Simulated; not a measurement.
# YPd2Sn, r2SCAN0: a self-consistent calculation at fixed positions

Program: an electronic-structure code (development build), plane waves with its own PAW datasets. The cell is strained, with displaced atoms. It was generated, and needn't be a real material.

## Input

Lengths are in Å, energies in eV and positions fractional. Keys for the starting density, mixing and convergence are left out.

```yaml
crystal:
  lattice:
    - [0.051526, 3.451647, 3.427833]
    - [3.386773, 0.018114, 3.461245]
    - [3.354359, 3.452646, 0.050527]
  atoms:
    - { symbol: "Y", position: [0.530661, 0.431413, 0.526964] }
    - { symbol: Pd, position: [0.179492, 0.290004, 0.287291] }
    - { symbol: Pd, position: [0.700019, 0.699396, 0.872385] }
    - { symbol: Sn, position: [0.077857, 0.932364, 0.996608] }
kpoints:
  mp_grid: { grid: [3, 3, 3], shift: [0, 0, 0] }
magnetization:
  spin_polarized: false
scf:
  occupations: { method: fermi_dirac, width: 0.1008 }
hamiltonian:
  pseudopotentials: { kind: paw }
  xc: r2scan0
basis:
  ecutwfc: 500
```

## Result

The hybrid ran on the mesh above. Its free energy and density were then corrected to a 5×5×5 mesh, by adding the change that an r2SCAN run showed between the two meshes.

- Free energy: -23870.1724 eV per cell, -5967.5431 eV per atom (its zero depends on the PAW datasets)
- Valence electrons: 61
- k-points at the start of the run: 14
- Spin: not polarised

Electrons near each atom are the smooth valence density's integral over a sphere (radii in Å: Y 1.40, Pd 1.40, Sn 1.40). The spheres may overlap, only waves up to 11 Å⁻¹ are summed, and the values aren't ionic charges.

| Atom | Electrons |
|---|---|
| Y 1 | 8.95 |
| Pd 2 | 17.49 |
| Pd 3 | 17.51 |
| Sn 4 | 12.42 |

Long-wave Fourier components of the smooth valence density, as the integral over the cell of the density times exp(-iG·r), in electrons:

| h k l | d, Å | Re | Im |
|---|---|---|---|
| 1 1 1 | 3.974 | 1.88 | -0.78 |
| 0 1 0 | 3.947 | -4.94 | 0.98 |
| 0 0 1 | 3.896 | 9.73 | -2.20 |
| 1 0 0 | 3.894 | 3.79 | -2.67 |
| 1 0 1 | 3.443 | -10.5 | -3.29 |
| 1 1 0 | 3.418 | -8.17 | -9.30 |
| 0 1 1 | 3.344 | -8.93 | 16.9 |
| 2 1 1 | 2.432 | 27.8 | 1.67 |
| 1 2 1 | 2.421 | 28.1 | 3.26 |
| 0 1 -1 | 2.420 | 23.2 | 13.0 |
| 1 1 2 | 2.405 | 25.3 | -10.6 |
| 1 -1 0 | 2.392 | 23.7 | -1.31 |
| 1 0 -1 | 2.361 | 20.8 | 10.8 |
| 2 1 2 | 2.080 | 7.57 | -2.99 |

This state isn't known to be the ground state.
